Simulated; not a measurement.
# Cr2Sb4, PBE: a self-consistent calculation at fixed positions

Program: an electronic-structure code (development build), plane waves with its own PAW datasets. The cell is a slab in vacuum. It was generated, and needn't be a real material.

## Input

Lengths are in Å, energies in eV and positions fractional. Keys for the starting density, mixing and convergence are left out.

```yaml
crystal:
  lattice:
    - [6.145475, 0.0, 0.0]
    - [-0.093859, 6.861768, 0.0]
    - [0.0, 0.0, 18.75387891]
  atoms:
    - { symbol: Cr, position: [0.983147, 0.984495, 0.54676043] }
    - { symbol: Cr, position: [0.506658, 0.471626, 0.45323957] }
    - { symbol: Sb, position: [0.171434, 0.382132, 0.54572257] }
    - { symbol: Sb, position: [0.804229, 0.634876, 0.52612388] }
    - { symbol: Sb, position: [0.670401, 0.136471, 0.45944768] }
    - { symbol: Sb, position: [0.344388, 0.825686, 0.4574146] }
kpoints:
  mp_grid: { grid: [3, 3, 1], shift: [0.0, 0.0, 0.0] }
magnetization:
  spin_polarized: false
scf:
  occupations: { method: methfessel_paxton, width: 0.0674 }
  lower_state_search: "off"
hamiltonian:
  pseudopotentials: { kind: paw }
  xc: pbe
efield:
  axis: 3
  dipole_correction: true
basis:
  ecutwfc: 420
```

## Result

- Free energy: -32685.9097 eV per cell, -5447.6516 eV per atom (its zero depends on the PAW datasets)
- Energy extrapolated to zero smearing: -32685.9076 eV per cell
- Valence electrons: 88
- k-points at the start of the run: 5
- Spin: not polarised

Electrons near each atom are the smooth valence density's integral over a sphere (radii in Å: Cr 1.40, Sb 1.40). The spheres may overlap, only waves up to 11 Å⁻¹ are summed, and the values aren't ionic charges.

| Atom | Electrons |
|---|---|
| Cr 1 | 12.90 |
| Cr 2 | 13.24 |
| Sb 3 | 12.99 |
| Sb 4 | 13.11 |
| Sb 5 | 13.09 |
| Sb 6 | 13.01 |

Long-wave Fourier components of the smooth valence density, as the integral over the cell of the density times exp(-iG·r), in electrons:

| h k l | d, Å | Re | Im |
|---|---|---|---|
| 0 0 1 | 18.754 | -83.7 | -1.04 |
| 0 0 2 | 9.377 | 71.6 | 1.87 |
| 0 1 0 | 6.862 | -3.74 | 1.72 |
| 0 1 1 | 6.444 | 4.15 | -2.67 |
| 0 1 -1 | 6.444 | 3.14 | -1.06 |
| 0 0 3 | 6.251 | -54.5 | -2.35 |
| 1 0 0 | 6.145 | -3.08 | 3.28 |
| 1 0 1 | 5.839 | 3.90 | 9.34 |
| 1 0 -1 | 5.839 | 1.86 | -16.3 |
| 0 1 2 | 5.537 | -4.22 | 3.68 |
| 0 1 -2 | 5.537 | -2.61 | 0.84 |
| 1 0 2 | 5.140 | -4.11 | -19.8 |
| 1 0 -2 | 5.140 | -0.56 | 27.7 |
| 0 0 4 | 4.689 | 35.2 | 2.44 |

This state isn't known to be the ground state. Spin polarisation was switched off, and a magnetic state may lie much lower.
